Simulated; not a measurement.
# Hf8Cu2Si8, PBE: a self-consistent calculation at fixed positions

Program: an electronic-structure code (development build), plane waves with its own PAW datasets. The cell is strained, with displaced atoms. It was generated, and needn't be a real material.

## Input

Lengths are in Å, energies in eV and positions fractional. Keys for the starting density, mixing and convergence are left out.

```yaml
crystal:
  lattice:
    - [4.799811, 5.575295, -0.008668]
    - [4.79381, -1.85326, -0.006105]
    - [-1.867027, 1.858399, -7.960607]
  atoms:
    - { symbol: Hf, position: [0.067626, 0.763831, 0.626695] }
    - { symbol: Hf, position: [0.549026, 0.300098, 0.61923] }
    - { symbol: Hf, position: [0.446995, 0.738528, 0.407261] }
    - { symbol: Hf, position: [0.945262, 0.214408, 0.373767] }
    - { symbol: Hf, position: [0.331416, 0.051402, 0.855294] }
    - { symbol: Hf, position: [0.898923, 0.459008, 0.835596] }
    - { symbol: Hf, position: [0.119847, 0.492408, 0.15941] }
    - { symbol: Hf, position: [0.648459, 0.984015, 0.120554] }
    - { symbol: Cu, position: [0.988334, 0.978535, 0.986794] }
    - { symbol: Cu, position: [0.484448, 0.496998, 0.991521] }
    - { symbol: Si, position: [0.182415, 0.173129, 0.636769] }
    - { symbol: Si, position: [0.707574, 0.654571, 0.603112] }
    - { symbol: Si, position: [0.31394, 0.296479, 0.359515] }
    - { symbol: Si, position: [0.790901, 0.867453, 0.387849] }
    - { symbol: Si, position: [0.245189, 0.528213, 0.843803] }
    - { symbol: Si, position: [0.75572, 0.990046, 0.829454] }
    - { symbol: Si, position: [0.264408, 0.97328, 0.154703] }
    - { symbol: Si, position: [0.782736, 0.477828, 0.150596] }
kpoints:
  mp_grid: { grid: [3, 4, 3], shift: [0.5, 0.5, 0.5] }
magnetization:
  spin_polarized: false
scf:
  occupations: { method: fermi_dirac }
  lower_state_search: "off"
hamiltonian:
  pseudopotentials: { kind: paw }
  xc: pbe
basis:
  ecutwfc: 420
```

## Result

- Free energy: -144114.7665 eV per cell, -8006.3759 eV per atom (its zero depends on the PAW datasets)
- Energy extrapolated to zero smearing: -144114.6593 eV per cell
- Valence electrons: 278
- k-points at the start of the run: 18
- Spin: not polarised

Electrons near each atom are the smooth valence density's integral over a sphere (radii in Å: Hf 1.40, Cu 1.40, Si 1.40). The spheres may overlap, only waves up to 11 Å⁻¹ are summed, and the values aren't ionic charges.

| Atom | Electrons |
|---|---|
| Hf 1 | 24.26 |
| Hf 2 | 24.19 |
| Hf 3 | 24.12 |
| Hf 4 | 24.24 |
| Hf 5 | 24.46 |
| Hf 6 | 24.36 |
| Hf 7 | 24.37 |
| Hf 8 | 24.20 |
| Cu 9 | 19.13 |
| Cu 10 | 18.90 |
| Si 11 | 4.30 |
| Si 12 | 3.96 |
| Si 13 | 3.95 |
| Si 14 | 3.89 |
| Si 15 | 4.32 |
| Si 16 | 4.09 |
| Si 17 | 4.01 |
| Si 18 | 3.91 |

Long-wave Fourier components of the smooth valence density, as its integral over the cell times exp(-iG·r), in electrons:

| h k l | d, Å | Re | Im |
|---|---|---|---|
| 0 0 1 | 7.963 | 20.1 | 8.67 |
| 1 0 0 | 6.870 | 10.3 | -6.35 |
| 1 0 1 | 5.581 | 13.0 | 0.53 |
| 1 0 -1 | 4.890 | -0.53 | 0.39 |
| 1 1 0 | 4.670 | 9.94 | 2.18 |
| 0 1 -1 | 4.664 | 1.11 | -3.05 |
| 0 1 0 | 4.599 | -1.55 | -7.91 |
| 1 1 -1 | 4.499 | -26.4 | 4.84 |
| 0 0 2 | 3.981 | 15.6 | 1.46 |
| 1 1 1 | 3.680 | -30.8 | 14.5 |
| 1 0 2 | 3.662 | -14.4 | 9.71 |
| 0 1 -2 | 3.622 | -1.30 | 4.70 |
| 0 1 1 | 3.533 | 10.8 | -9.75 |
| 1 1 -2 | 3.440 | -55.3 | 1.66 |

This state isn't known to be the ground state.
